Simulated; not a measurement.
# Na5KAl2P4, a composed functional: a self-consistent calculation at fixed positions

Program: an electronic-structure code (development build), plane waves with its own PAW datasets. The cell is a crystal's, with a point defect. It was generated, and needn't be a real material.

## Input

Lengths are in Å, energies in eV and positions fractional. Keys for the starting density, mixing and convergence are left out.

```yaml
crystal:
  lattice:
    - [-0.036503, 0.051841, 6.182512]
    - [6.903716, -0.031763, -0.040683]
    - [3.439172, 6.602356, -3.055321]
  atoms:
    - { symbol: Na, position: [0.258522, 0.500081, 0.998952] }
    - { symbol: K, position: [0.727471, 0.490564, 0.999839] }
    - { symbol: Al, position: [0.287305, 0.994064, 0.007833] }
    - { symbol: Al, position: [0.736661, 0.011519, 0.97089] }
    - { symbol: P, position: [0.125512, 0.094724, 0.212044] }
    - { symbol: P, position: [0.916714, 0.956521, 0.792507] }
    - { symbol: P, position: [0.388436, 0.317505, 0.803003] }
    - { symbol: P, position: [0.593976, 0.714432, 0.197665] }
    - { symbol: Na, position: [0.329243, 0.03502, 0.566595] }
    - { symbol: Na, position: [0.694816, 0.987905, 0.397388] }
    - { symbol: Na, position: [0.191871, 0.60024, 0.395317] }
    - { symbol: Na, position: [0.803861, 0.380318, 0.614818] }
kpoints:
  mp_grid: { grid: [3, 3, 3], shift: [0.5, 0.0, 0.0] }
magnetization:
  spin_polarized: false
scf:
  occupations: { method: fermi_dirac, width: 0.0115 }
  lower_state_search: "off"
hamiltonian:
  pseudopotentials: { kind: paw }
  xc: { exchange: r2scan, correlation: pbe }
basis:
  ecutwfc: 500
```

## Result

- Free energy: -13110.0645 eV per cell, -1092.5054 eV per atom (its zero depends on the PAW datasets)
- Energy extrapolated to zero smearing: -13110.0645 eV per cell
- Valence electrons: 80
- k-points at the start of the run: 14
- Spin: not polarised

Electrons near each atom are the smooth valence density's integral over a sphere (radii in Å: Na 1.40, K 1.40, Al 1.40, P 1.39). The spheres may overlap, only waves up to 11 Å⁻¹ are summed, and the values aren't ionic charges.

| Atom | Electrons |
|---|---|
| Na 1 | 8.32 |
| K 2 | 7.98 |
| Al 3 | 2.33 |
| Al 4 | 2.13 |
| P 5 | 4.50 |
| P 6 | 4.68 |
| P 7 | 4.62 |
| P 8 | 4.65 |
| Na 9 | 8.32 |
| Na 10 | 8.24 |
| Na 11 | 8.22 |
| Na 12 | 8.29 |

Long-wave Fourier components of the smooth valence density, as its integral over the cell times exp(-iG·r), in electrons:

| h k l | d, Å | Re | Im |
|---|---|---|---|
| 0 0 1 | 6.643 | -1.65 | -0.94 |
| 0 1 0 | 6.149 | -3.26 | -3.43 |
| 0 1 1 | 6.103 | -3.00 | -0.82 |
| 1 0 0 | 5.641 | -3.12 | -1.35 |
| 1 0 -1 | 5.569 | 1.60 | -1.24 |
| 1 -1 -1 | 4.632 | 3.53 | 1.14 |
| 1 1 0 | 4.579 | -0.73 | 1.81 |
| 1 -1 0 | 3.833 | -5.43 | 2.75 |
| 1 1 1 | 3.781 | 9.03 | 2.66 |
| 1 -1 -2 | 3.767 | 5.75 | -2.26 |
| 1 1 -1 | 3.759 | -0.21 | -1.93 |
| 0 1 -1 | 3.743 | -24.1 | 2.33 |
| 0 1 2 | 3.712 | -18.6 | 1.24 |
| 1 0 1 | 3.629 | -2.89 | -0.17 |

This state isn't known to be the ground state.
